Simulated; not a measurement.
# Ga4Li4S8, a composed functional: a self-consistent calculation at fixed positions

Program: an electronic-structure code (development build), plane waves with its own PAW datasets. The cell is strained, with displaced atoms. It was generated, and needn't be a real material.

## Input

Lengths are in Å, energies in eV and positions fractional. Keys for the starting density, mixing and convergence are left out.

```yaml
crystal:
  lattice:
    - [6.622459, -0.055945, -0.09616]
    - [-0.067537, 8.182026, 0.014289]
    - [-0.091793, 0.011299, 6.374501]
  atoms:
    - { symbol: Ga, position: [0.083452, 0.883456, 0.625903] }
    - { symbol: Ga, position: [0.891112, 0.10996, 0.145576] }
    - { symbol: Ga, position: [0.42668, 0.37037, 0.089997] }
    - { symbol: Ga, position: [0.559058, 0.610498, 0.60154] }
    - { symbol: Li, position: [0.419059, 0.863374, 0.130681] }
    - { symbol: Li, position: [0.579622, 0.127351, 0.628109] }
    - { symbol: Li, position: [0.072684, 0.389442, 0.596511] }
    - { symbol: Li, position: [0.929974, 0.63922, 0.140335] }
    - { symbol: S, position: [0.072263, 0.877711, 0.983612] }
    - { symbol: S, position: [0.942592, 0.143831, 0.48627] }
    - { symbol: S, position: [0.440897, 0.379242, 0.542112] }
    - { symbol: S, position: [0.573105, 0.622064, 0.968727] }
    - { symbol: S, position: [0.935233, 0.634209, 0.509648] }
    - { symbol: S, position: [0.082709, 0.376368, 0.999244] }
    - { symbol: S, position: [0.573825, 0.132864, 0.037383] }
    - { symbol: S, position: [0.362101, 0.852012, 0.534628] }
kpoints:
  mp_grid: { grid: [3, 3, 3], shift: [0.0, 0.5, 0.5] }
magnetization:
  spin_polarized: false
scf:
  occupations: { method: fermi_dirac }
  lower_state_search: "off"
hamiltonian:
  pseudopotentials: { kind: paw }
  xc: { exchange: slater, correlation: pbe }
basis:
  ecutwfc: 420
```

## Result

- Free energy: -22319.9289 eV per cell, -1394.9956 eV per atom (its zero depends on the PAW datasets)
- Energy extrapolated to zero smearing: -22319.9289 eV per cell
- Valence electrons: 112
- k-points at the start of the run: 14
- Spin: not polarised

Electrons near each atom are the smooth valence density's integral over a sphere (radii in Å: Ga 1.40, Li 1.40, S 1.32). The spheres may overlap, only waves up to 11 Å⁻¹ are summed, and the values aren't ionic charges.

| Atom | Electrons |
|---|---|
| Ga 1 | 12.56 |
| Ga 2 | 12.16 |
| Ga 3 | 12.03 |
| Ga 4 | 12.28 |
| Li 5 | 2.73 |
| Li 6 | 2.68 |
| Li 7 | 3.01 |
| Li 8 | 2.85 |
| S 9 | 5.25 |
| S 10 | 5.30 |
| S 11 | 5.37 |
| S 12 | 5.24 |
| S 13 | 5.24 |
| S 14 | 5.15 |
| S 15 | 5.37 |
| S 16 | 5.53 |

Long-wave Fourier components of the smooth valence density, as the integral over the cell of the density times exp(-iG·r), in electrons:

| h k l | d, Å | Re | Im |
|---|---|---|---|
| 0 1 0 | 8.181 | -0.73 | -0.10 |
| 1 0 0 | 6.620 | -0.66 | -1.71 |
| 0 0 1 | 6.372 | -1.03 | 1.89 |
| 1 -1 0 | 5.188 | 20.6 | -1.68 |
| 1 1 0 | 5.105 | 27.9 | 3.09 |
| 0 1 1 | 5.035 | -16.0 | -21.2 |
| 0 1 -1 | 5.020 | 17.5 | -14.2 |
| 1 0 -1 | 4.659 | -8.62 | 4.34 |
| 1 0 1 | 4.526 | 2.30 | -0.54 |
| 0 2 0 | 4.091 | 1.66 | 0.24 |
| 1 -1 -1 | 4.073 | -9.55 | 3.61 |
| 1 1 -1 | 4.024 | -11.8 | 11.3 |
| 1 -1 1 | 3.976 | 10.4 | 9.24 |
| 1 1 1 | 3.945 | 4.32 | 14.4 |

This state isn't known to be the ground state.
